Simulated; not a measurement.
# V2O6Y2, r2SCAN: a self-consistent calculation at fixed positions

Program: an electronic-structure code (development build), plane waves with its own PAW datasets. The cell is a known structure type with other elements put in, at an estimated volume. It was generated, and needn't be a real material.

## Input

Lengths are in Å, energies in eV and positions fractional. Keys for the starting density, mixing and convergence are left out.

```yaml
crystal:
  lattice:
    - [0.0, 4.06537834, 4.06537834]
    - [4.06537834, 0.0, 4.06537834]
    - [4.06537834, 4.06537834, 0.0]
  atoms:
    - { symbol: V, position: [0.0, 0.0, 0.0], spin: 2.0 }
    - { symbol: V, position: [0.5, 0.5, 0.5], spin: -2.0 }
    - { symbol: O, position: [0.75, 0.25, 0.25] }
    - { symbol: O, position: [0.25, 0.75, 0.75] }
    - { symbol: O, position: [0.25, 0.75, 0.25] }
    - { symbol: O, position: [0.75, 0.25, 0.75] }
    - { symbol: O, position: [0.25, 0.25, 0.75] }
    - { symbol: O, position: [0.75, 0.75, 0.25] }
    - { symbol: "Y", position: [0.25, 0.25, 0.25] }
    - { symbol: "Y", position: [0.75, 0.75, 0.75] }
kpoints:
  mp_grid: { grid: [4, 4, 4], shift: [0.0, 0.0, 0.0] }
magnetization:
  spin_polarized: true
scf:
  occupations: { method: fermi_dirac }
hamiltonian:
  pseudopotentials: { kind: paw }
  xc: r2scan
basis:
  ecutwfc: 500
```

## Result

- Free energy: -16977.4854 eV per cell, -1697.7485 eV per atom (its zero depends on the PAW datasets)
- Energy extrapolated to zero smearing: -16977.4456 eV per cell
- Valence electrons: 84
- k-points at the start of the run: 36 (the crystal's symmetry wasn't imposed)
- Spin: collinear
- Total spin moment of the cell: about 0.0 μB

Electrons near each atom are the smooth valence density's integral over a sphere (radii in Å: V 1.40, O 0.95, Y 1.40). The spheres may overlap, only waves up to 11 Å⁻¹ are summed, and the values aren't ionic charges. The spin moments are the program's own, from other spheres that don't overlap.

| Atom | Electrons | Spin moment, μB |
|---|---|---|
| V 1 | 12.65 | 1.46 |
| V 2 | 12.65 | -1.46 |
| O 3 | 5.67 | 0.00 |
| O 4 | 5.67 | 0.00 |
| O 5 | 5.67 | 0.00 |
| O 6 | 5.67 | 0.00 |
| O 7 | 5.67 | 0.00 |
| O 8 | 5.67 | 0.00 |
| Y 9 | 8.42 | 0.00 |
| Y 10 | 8.42 | 0.00 |

Long-wave Fourier components of the smooth valence density, as the integral over the cell of the density times exp(-iG·r), in electrons:

| h k l | d, Å | Re | Im |
|---|---|---|---|
| 0 1 1 | 4.065 | 16.7 | 0.00 |
| 1 0 1 | 4.065 | 16.7 | 0.00 |
| 1 1 0 | 4.065 | 16.7 | 0.00 |
| 0 1 -1 | 2.875 | 17.0 | 0.00 |
| 1 0 -1 | 2.875 | 17.0 | 0.00 |
| 1 1 2 | 2.875 | 17.0 | 0.00 |
| 1 -1 0 | 2.875 | 16.8 | 0.00 |
| 1 2 1 | 2.875 | 16.8 | 0.00 |
| 2 1 1 | 2.875 | 16.8 | 0.00 |
| 0 0 2 | 2.347 | -16.0 | 0.00 |
| 0 2 0 | 2.347 | -16.1 | 0.00 |
| 2 0 0 | 2.347 | -16.1 | 0.00 |
| 2 2 2 | 2.347 | -16.1 | 0.00 |
| 0 2 2 | 2.033 | 36.0 | 0.00 |

A later search on this cell and these settings reached a state 1.6 meV per atom lower, so the state above isn't the ground state.
